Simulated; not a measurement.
# C4Si4Nd2, a composed functional: a self-consistent calculation at fixed positions

Program: an electronic-structure code (development build), plane waves with its own PAW datasets. The cell is a slab in vacuum. It was generated, and needn't be a real material.

## Input

Lengths are in Å, energies in eV and positions fractional. Keys for the starting density, mixing and convergence are left out.

```yaml
crystal:
  lattice:
    - [6.070527, 0.0, 0.0]
    - [-0.078605, 3.968904, 0.0]
    - [0.0, 0.0, 16.679714]
  atoms:
    - { symbol: C, position: [0.620211, 0.527254, 0.139553] }
    - { symbol: C, position: [0.136097, 0.524555, 0.21185] }
    - { symbol: C, position: [0.337495, 0.482184, 0.030477] }
    - { symbol: C, position: [0.80012, 0.540446, 0.325486] }
    - { symbol: Si, position: [0.841759, 0.490617, 0.217199] }
    - { symbol: Si, position: [0.345905, 0.527256, 0.138705] }
    - { symbol: Si, position: [0.079171, 0.501088, 0.312335] }
    - { symbol: Si, position: [0.63283, 0.500212, 0.037422] }
    - { symbol: Nd, position: [0.003161, 0.996089, 0.085254] }
    - { symbol: Nd, position: [0.460248, 0.00453, 0.265278] }
kpoints:
  mp_grid: { grid: [3, 5, 1], shift: [0.0, 0.5, 0.0] }
magnetization:
  spin_polarized: false
scf:
  occupations: { method: fermi_dirac, width: 0.131 }
  lower_state_search: "off"
hamiltonian:
  pseudopotentials: { kind: paw }
  xc:
    exchange: { pbe: { weight: 1.0, kappa: 1.15, mu: 0.1676 } }
    correlation: pbe
basis:
  ecutwfc: 420
```

## Result

- Free energy: -18053.3099 eV per cell, -1805.3310 eV per atom (its zero depends on the PAW datasets)
- Energy extrapolated to zero smearing: -18052.4017 eV per cell
- Valence electrons: 60
- k-points at the start of the run: 8
- Spin: not polarised

Electrons near each atom are the smooth valence density's integral over a sphere (radii in Å: C 1.06, Si 1.40, Nd 1.40). The spheres may overlap, only waves up to 11 Å⁻¹ are summed, and the values aren't ionic charges.

| Atom | Electrons |
|---|---|
| C 1 | 4.29 |
| C 2 | 4.28 |
| C 3 | 3.79 |
| C 4 | 3.84 |
| Si 5 | 4.69 |
| Si 6 | 5.09 |
| Si 7 | 4.54 |
| Si 8 | 4.23 |
| Nd 9 | 11.50 |
| Nd 10 | 11.49 |

Long-wave Fourier components of the smooth valence density, as its integral over the cell times exp(-iG·r), in electrons:

| h k l | d, Å | Re | Im |
|---|---|---|---|
| 0 0 1 | 16.680 | 21.4 | -42.6 |
| 0 0 2 | 8.340 | -11.9 | -16.0 |
| 1 0 0 | 6.069 | -0.16 | -2.08 |
| 1 0 1 | 5.704 | 2.17 | -0.25 |
| 1 0 -1 | 5.704 | 4.67 | -4.09 |
| 0 0 3 | 5.560 | 4.36 | -0.82 |
| 1 0 2 | 4.907 | 4.76 | -4.12 |
| 1 0 -2 | 4.907 | 8.52 | 5.17 |
| 0 0 4 | 4.170 | 4.24 | -13.9 |
| 1 0 3 | 4.100 | 0.53 | -10.1 |
| 1 0 -3 | 4.100 | -3.67 | 11.1 |
| 0 1 0 | 3.969 | -2.32 | 1.63 |
| 0 1 1 | 3.861 | 1.21 | 0.89 |
| 0 1 -1 | 3.861 | -1.77 | -0.63 |

This state isn't known to be the ground state.
